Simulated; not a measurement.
# Cl4As8, a composed functional: a self-consistent calculation at fixed positions

Program: an electronic-structure code (development build), plane waves with its own PAW datasets. The cell is a known structure type with other elements put in, at an estimated volume. It was generated, and needn't be a real material.

## Input

Lengths are in Å, energies in eV and positions fractional. Keys for the starting density, mixing and convergence are left out.

```yaml
crystal:
  lattice:
    - [6.341832, 0.0, 0.0]
    - [0.0, 6.341832, 0.0]
    - [0.0, 0.0, 6.341832]
  atoms:
    - { symbol: Cl, position: [0.0, 0.0, 0.0] }
    - { symbol: Cl, position: [0.5, 0.0, 0.5] }
    - { symbol: Cl, position: [0.5, 0.5, 0.0] }
    - { symbol: Cl, position: [0.0, 0.5, 0.5] }
    - { symbol: As, position: [0.383, 0.383, 0.383] }
    - { symbol: As, position: [0.117, 0.617, 0.883] }
    - { symbol: As, position: [0.883, 0.117, 0.617] }
    - { symbol: As, position: [0.617, 0.883, 0.117] }
    - { symbol: As, position: [0.617, 0.617, 0.617] }
    - { symbol: As, position: [0.883, 0.383, 0.117] }
    - { symbol: As, position: [0.117, 0.883, 0.383] }
    - { symbol: As, position: [0.383, 0.117, 0.883] }
kpoints:
  mp_grid: { grid: [3, 3, 3], shift: [0.0, 0.0, 0.0] }
magnetization:
  spin_polarized: false
scf:
  occupations: { method: fermi_dirac, width: 0.1037 }
  lower_state_search: "off"
hamiltonian:
  pseudopotentials: { kind: paw }
  xc:
    exchange: { pbe: { weight: 1.0, kappa: 0.619, mu: 0.1561 } }
    correlation: lda
basis:
  ecutwfc: 420
```

## Result

- Free energy: -43193.8631 eV per cell, -3599.4886 eV per atom (its zero depends on the PAW datasets)
- Energy extrapolated to zero smearing: -43193.7173 eV per cell
- Valence electrons: 148
- k-points at the start of the run: 4
- Spin: not polarised

Electrons near each atom are the smooth valence density's integral over a sphere (radii in Å: Cl 1.28, As 1.40). The spheres may overlap, only waves up to 11 Å⁻¹ are summed, and the values aren't ionic charges.

| Atom | Electrons |
|---|---|
| Cl 1 | 6.25 |
| Cl 2 | 6.25 |
| Cl 3 | 6.25 |
| Cl 4 | 6.25 |
| As 5 | 13.77 |
| As 6 | 13.77 |
| As 7 | 13.77 |
| As 8 | 13.77 |
| As 9 | 13.77 |
| As 10 | 13.77 |
| As 11 | 13.77 |
| As 12 | 13.77 |

Long-wave Fourier components of the smooth valence density, as its integral over the cell times exp(-iG·r), in electrons:

| h k l | d, Å | Re | Im |
|---|---|---|---|
| 1 1 1 | 3.662 | -19.3 | 0.00 |
| 1 1 -1 | 3.662 | -19.3 | 0.00 |
| 1 -1 1 | 3.662 | -19.3 | 0.00 |
| 1 -1 -1 | 3.662 | -19.3 | 0.00 |
| 0 0 2 | 3.171 | 23.3 | 0.00 |
| 0 2 0 | 3.171 | 23.3 | 0.00 |
| 2 0 0 | 3.171 | 23.3 | 0.00 |
| 0 2 1 | 2.836 | 51.4 | 0.00 |
| 0 2 -1 | 2.836 | -51.4 | 0.00 |
| 1 0 2 | 2.836 | 51.4 | 0.00 |
| 1 0 -2 | 2.836 | -51.4 | 0.00 |
| 2 1 0 | 2.836 | 51.4 | 0.00 |
| 2 -1 0 | 2.836 | -51.4 | 0.00 |
| 1 1 2 | 2.589 | -35.6 | 0.00 |

This state isn't known to be the ground state.
